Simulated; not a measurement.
# DyV2O8K3, r2SCAN: a self-consistent calculation at fixed positions

Program: an electronic-structure code (development build), plane waves with its own PAW datasets. The cell is strained, with displaced atoms. It was generated, and needn't be a real material.

## Input

Lengths are in Å, energies in eV and positions fractional. Keys for the starting density, mixing and convergence are left out.

```yaml
crystal:
  lattice:
    - [5.9305562, 0.0973661, 0.08100967]
    - [-2.88095651, 5.10821206, 0.03296423]
    - [0.10438766, 0.10931652, 7.69687145]
  atoms:
    - { symbol: Dy, position: [0.00794461, 0.99826295, 0.51090498] }
    - { symbol: V, position: [0.67053275, 0.3095551, 0.74666298] }
    - { symbol: V, position: [0.33357572, 0.65584496, 0.25061321] }
    - { symbol: O, position: [0.66672981, 0.33279446, 0.95955283] }
    - { symbol: O, position: [0.32349687, 0.66437523, 0.04323558] }
    - { symbol: O, position: [0.35197093, 0.16691666, 0.67517101] }
    - { symbol: O, position: [0.82161338, 0.16912093, 0.67954256] }
    - { symbol: O, position: [0.82381273, 0.63871622, 0.67956122] }
    - { symbol: O, position: [0.16924475, 0.32307101, 0.319222] }
    - { symbol: O, position: [0.17198176, 0.81134001, 0.3185779] }
    - { symbol: O, position: [0.66275249, 0.82025737, 0.34106944] }
    - { symbol: K, position: [0.65344849, 0.32884301, 0.29694811] }
    - { symbol: K, position: [0.33027425, 0.66828148, 0.71263128] }
    - { symbol: K, position: [0.9983205, 0.99584077, 0.99746952] }
kpoints:
  mp_grid: { grid: [4, 4, 3], shift: [0.5, 0.0, 0.0] }
magnetization:
  spin_polarized: false
scf:
  occupations: { method: fermi_dirac }
  lower_state_search: standard
hamiltonian:
  pseudopotentials: { kind: paw }
  xc: r2scan
basis:
  ecutwfc: 500
```

## Result

- Free energy: -25640.0744 eV per cell, -1831.4339 eV per atom (its zero depends on the PAW datasets)
- Energy extrapolated to zero smearing: -25639.9440 eV per cell
- Valence electrons: 121
- k-points at the start of the run: 24
- Spin: not polarised

Electrons near each atom are the smooth valence density's integral over a sphere (radii in Å: Dy 1.40, V 1.40, O 0.95, K 1.40). The spheres may overlap, only waves up to 11 Å⁻¹ are summed, and the values aren't ionic charges.

| Atom | Electrons |
|---|---|
| Dy 1 | 17.95 |
| V 2 | 15.39 |
| V 3 | 14.70 |
| O 4 | 5.73 |
| O 5 | 5.78 |
| O 6 | 5.74 |
| O 7 | 5.95 |
| O 8 | 5.74 |
| O 9 | 5.73 |
| O 10 | 5.77 |
| O 11 | 5.67 |
| K 12 | 7.85 |
| K 13 | 7.85 |
| K 14 | 7.79 |

Long-wave Fourier components of the smooth valence density, as its integral over the cell times exp(-iG·r), in electrons:

| h k l | d, Å | Re | Im |
|---|---|---|---|
| 0 0 1 | 7.692 | -19.0 | 1.59 |
| 1 0 0 | 5.211 | 4.28 | -0.60 |
| 0 1 0 | 5.153 | 5.06 | -1.03 |
| 1 -1 0 | 5.068 | 3.14 | -0.92 |
| 1 0 1 | 4.391 | -31.7 | 0.57 |
| 0 1 1 | 4.338 | 3.55 | 3.02 |
| 1 -1 1 | 4.250 | 2.64 | -1.26 |
| 1 0 -1 | 4.241 | 5.62 | -1.27 |
| 0 1 -1 | 4.227 | -31.8 | -2.88 |
| 1 -1 -1 | 4.215 | -31.3 | 3.41 |
| 0 0 2 | 3.846 | -18.3 | -1.20 |
| 1 0 2 | 3.151 | 22.0 | -1.47 |
| 0 1 2 | 3.124 | 25.2 | 0.21 |
| 1 -1 2 | 3.077 | 26.0 | -1.18 |

This state isn't known to be the ground state.
